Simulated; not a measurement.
# Se8Al4, r2SCAN: a self-consistent calculation at fixed positions

Program: an electronic-structure code (development build), plane waves with its own PAW datasets. The cell is disordered. It was generated, and needn't be a real material.

## Input

Lengths are in Å, energies in eV and positions fractional. Keys for the starting density, mixing and convergence are left out.

```yaml
crystal:
  lattice:
    - [8.244161, -0.979833, -1.028979]
    - [-1.425426, 6.356731, -0.277044]
    - [-0.305718, 0.872592, 5.178232]
  atoms:
    - { symbol: Se, position: [0.637249, 0.986752, 0.172684] }
    - { symbol: Se, position: [0.251649, 0.448149, 0.981984] }
    - { symbol: Se, position: [0.844943, 0.180231, 0.606067] }
    - { symbol: Se, position: [0.481683, 0.215216, 0.485984] }
    - { symbol: Al, position: [0.723299, 0.605363, 0.344717] }
    - { symbol: Al, position: [0.376422, 0.708833, 0.41921] }
    - { symbol: Se, position: [0.04729, 0.703482, 0.189695] }
    - { symbol: Se, position: [0.019736, 0.843787, 0.658613] }
    - { symbol: Al, position: [0.671387, 0.761967, 0.789082] }
    - { symbol: Al, position: [0.165968, 0.280954, 0.4803] }
    - { symbol: Se, position: [0.762793, 0.393922, 0.9443] }
    - { symbol: Se, position: [0.315897, 0.04553, 0.999823] }
kpoints:
  mp_grid: { grid: [3, 3, 4], shift: [0.5, 0.5, 0.0] }
magnetization:
  spin_polarized: false
scf:
  occupations: { method: fermi_dirac }
  lower_state_search: "off"
hamiltonian:
  pseudopotentials: { kind: paw }
  xc: r2scan
basis:
  ecutwfc: 500
```

## Result

- Free energy: -45983.5841 eV per cell, -3831.9653 eV per atom (its zero depends on the PAW datasets)
- Energy extrapolated to zero smearing: -45983.4762 eV per cell
- Valence electrons: 140
- k-points at the start of the run: 19
- Spin: not polarised

Electrons near each atom are the smooth valence density's integral over a sphere (radii in Å: Se 1.40, Al 1.40). The spheres may overlap, only waves up to 11 Å⁻¹ are summed, and the values aren't ionic charges.

| Atom | Electrons |
|---|---|
| Se 1 | 14.96 |
| Se 2 | 14.86 |
| Se 3 | 14.93 |
| Se 4 | 14.87 |
| Al 5 | 1.77 |
| Al 6 | 1.77 |
| Se 7 | 14.85 |
| Se 8 | 14.89 |
| Al 9 | 1.81 |
| Al 10 | 1.69 |
| Se 11 | 14.92 |
| Se 12 | 14.79 |

Long-wave Fourier components of the smooth valence density, as its integral over the cell times exp(-iG·r), in electrons:

| h k l | d, Å | Re | Im |
|---|---|---|---|
| 1 0 0 | 7.805 | 5.98 | 2.72 |
| 0 1 0 | 6.151 | 13.9 | -14.6 |
| 1 -1 0 | 5.768 | -21.9 | -23.3 |
| 0 0 1 | 5.142 | 16.3 | -0.47 |
| 1 0 -1 | 4.662 | 0.45 | -27.5 |
| 1 -1 -1 | 4.264 | -11.3 | -11.5 |
| 1 1 0 | 4.240 | 0.88 | 31.1 |
| 0 1 1 | 4.097 | -2.11 | 3.03 |
| 1 0 1 | 4.001 | -6.92 | -1.61 |
| 2 0 0 | 3.902 | -7.04 | 2.46 |
| 2 -1 0 | 3.877 | -9.97 | -24.7 |
| 0 1 -1 | 3.809 | -26.3 | 8.09 |
| 1 -1 1 | 3.518 | -6.05 | 11.9 |
| 2 -1 -1 | 3.466 | 13.2 | -29.9 |

This state isn't known to be the ground state.
